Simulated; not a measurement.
# ErBi3, LDA: a self-consistent calculation at fixed positions

Program: an electronic-structure code (development build), plane waves with its own PAW datasets. The cell is a known structure type with other elements put in, at an estimated volume. It was generated, and needn't be a real material.

## Input

Lengths are in Å, energies in eV and positions fractional. Keys for the starting density, mixing and convergence are left out.

```yaml
crystal:
  lattice:
    - [4.74829342, 0.0, 0.0]
    - [0.0, 4.74829342, 0.0]
    - [0.0, 0.0, 4.74829342]
  atoms:
    - { symbol: Er, position: [0.0, 0.0, 0.0] }
    - { symbol: Bi, position: [0.0, 0.5, 0.5] }
    - { symbol: Bi, position: [0.5, 0.0, 0.5] }
    - { symbol: Bi, position: [0.5, 0.5, 0.0] }
kpoints:
  mp_grid: { grid: [4, 4, 4], shift: [0.5, 0.5, 0.5] }
magnetization:
  spin_polarized: false
scf:
  occupations: { method: fermi_dirac }
  lower_state_search: "off"
hamiltonian:
  pseudopotentials: { kind: paw }
  xc: lda
basis:
  ecutwfc: 420
```

## Result

- Free energy: -48121.4161 eV per cell, -12030.3540 eV per atom (its zero depends on the PAW datasets)
- Energy extrapolated to zero smearing: -48121.1552 eV per cell
- Valence electrons: 67
- k-points at the start of the run: 4
- Spin: not polarised

Electrons near each atom are the smooth valence density's integral over a sphere (radii in Å: Er 1.40, Bi 1.40). The spheres may overlap, only waves up to 11 Å⁻¹ are summed, and the values aren't ionic charges.

| Atom | Electrons |
|---|---|
| Er 1 | 20.06 |
| Bi 2 | 12.92 |
| Bi 3 | 12.92 |
| Bi 4 | 12.92 |

Long-wave Fourier components of the smooth valence density, as its integral over the cell times exp(-iG·r), in electrons:

| h k l | d, Å | Re | Im |
|---|---|---|---|
| 0 0 1 | 4.748 | 6.85 | 0.00 |
| 0 1 0 | 4.748 | 6.85 | 0.00 |
| 1 0 0 | 4.748 | 6.85 | 0.00 |
| 0 1 1 | 3.358 | 6.70 | 0.00 |
| 0 1 -1 | 3.358 | 6.70 | 0.00 |
| 1 0 1 | 3.358 | 6.70 | 0.00 |
| 1 0 -1 | 3.358 | 6.70 | 0.00 |
| 1 1 0 | 3.358 | 6.70 | 0.00 |
| 1 -1 0 | 3.358 | 6.70 | 0.00 |
| 1 1 1 | 2.741 | 35.0 | 0.00 |
| 1 1 -1 | 2.741 | 35.0 | 0.00 |
| 1 -1 1 | 2.741 | 35.0 | 0.00 |
| 1 -1 -1 | 2.741 | 35.0 | 0.00 |
| 0 0 2 | 2.374 | 29.7 | 0.00 |

This state isn't known to be the ground state.
